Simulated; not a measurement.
# Ag2Al2S4, r2SCAN50: a self-consistent calculation at fixed positions

Program: an electronic-structure code (development build), plane waves with its own PAW datasets. The cell is strained, with displaced atoms. It was generated, and needn't be a real material.

## Input

Lengths are in Å, energies in eV and positions fractional. Keys for the starting density, mixing and convergence are left out.

```yaml
crystal:
  lattice:
    - [-0.015325, 5.757614, 0.033608]
    - [5.780956, -0.015325, -0.012164]
    - [2.893773, 2.840871, -5.30512]
  atoms:
    - { symbol: Ag, position: [0.03965, 0.044023, 0.912097] }
    - { symbol: Ag, position: [0.769128, 0.259731, 0.499473] }
    - { symbol: Al, position: [0.496295, 0.494414, 0.988368] }
    - { symbol: Al, position: [0.262656, 0.759007, 0.471195] }
    - { symbol: S, position: [0.385201, 0.441396, 0.718999] }
    - { symbol: S, position: [0.609586, 0.17344, 0.277234] }
    - { symbol: S, position: [0.850273, 0.863401, 0.726938] }
    - { symbol: S, position: [0.102643, 0.615465, 0.314204] }
kpoints:
  mp_grid: { grid: [2, 2, 2], shift: [0, 0, 0] }
magnetization:
  spin_polarized: false
scf:
  occupations: { method: fermi_dirac }
hamiltonian:
  pseudopotentials: { kind: paw }
  xc: r2scan50
basis:
  ecutwfc: 500
```

## Result

The hybrid ran on the mesh above. Its free energy and density were then corrected to a 4×4×4 mesh, by adding the change that an r2SCAN run showed between the two meshes.

- Free energy: -19912.7824 eV per cell, -2489.0978 eV per atom (its zero depends on the PAW datasets)
- Valence electrons: 68
- k-points at the start of the run: 8
- Spin: not polarised

Electrons near each atom are the smooth valence density's integral over a sphere (radii in Å: Ag 1.40, Al 1.40, S 1.32). The spheres may overlap, only waves up to 11 Å⁻¹ are summed, and the values aren't ionic charges.

| Atom | Electrons |
|---|---|
| Ag 1 | 18.02 |
| Ag 2 | 18.49 |
| Al 3 | 2.01 |
| Al 4 | 2.36 |
| S 5 | 5.54 |
| S 6 | 5.46 |
| S 7 | 5.52 |
| S 8 | 5.59 |

Long-wave Fourier components of the smooth valence density, as the integral over the cell of the density times exp(-iG·r), in electrons:

| h k l | d, Å | Re | Im |
|---|---|---|---|
| 0 0 1 | 5.316 | -6.68 | 8.71 |
| 0 1 1 | 5.087 | 13.7 | 18.1 |
| 1 0 0 | 5.087 | 15.6 | 11.5 |
| 0 1 0 | 5.070 | 10.6 | -18.4 |
| 1 0 1 | 5.038 | 11.1 | -9.79 |
| 1 -1 0 | 4.090 | 0.10 | 1.14 |
| 1 1 1 | 4.069 | 0.41 | 0.47 |
| 1 -1 -1 | 3.259 | 29.4 | -19.0 |
| 1 1 0 | 3.239 | 26.5 | 2.41 |
| 1 -1 1 | 3.224 | 23.4 | 17.9 |
| 1 1 2 | 3.223 | 23.1 | -5.42 |
| 1 0 -1 | 3.034 | 6.97 | -20.6 |
| 0 1 2 | 3.027 | 7.99 | -3.72 |
| 0 1 -1 | 3.016 | 11.6 | 2.64 |

This state isn't known to be the ground state.
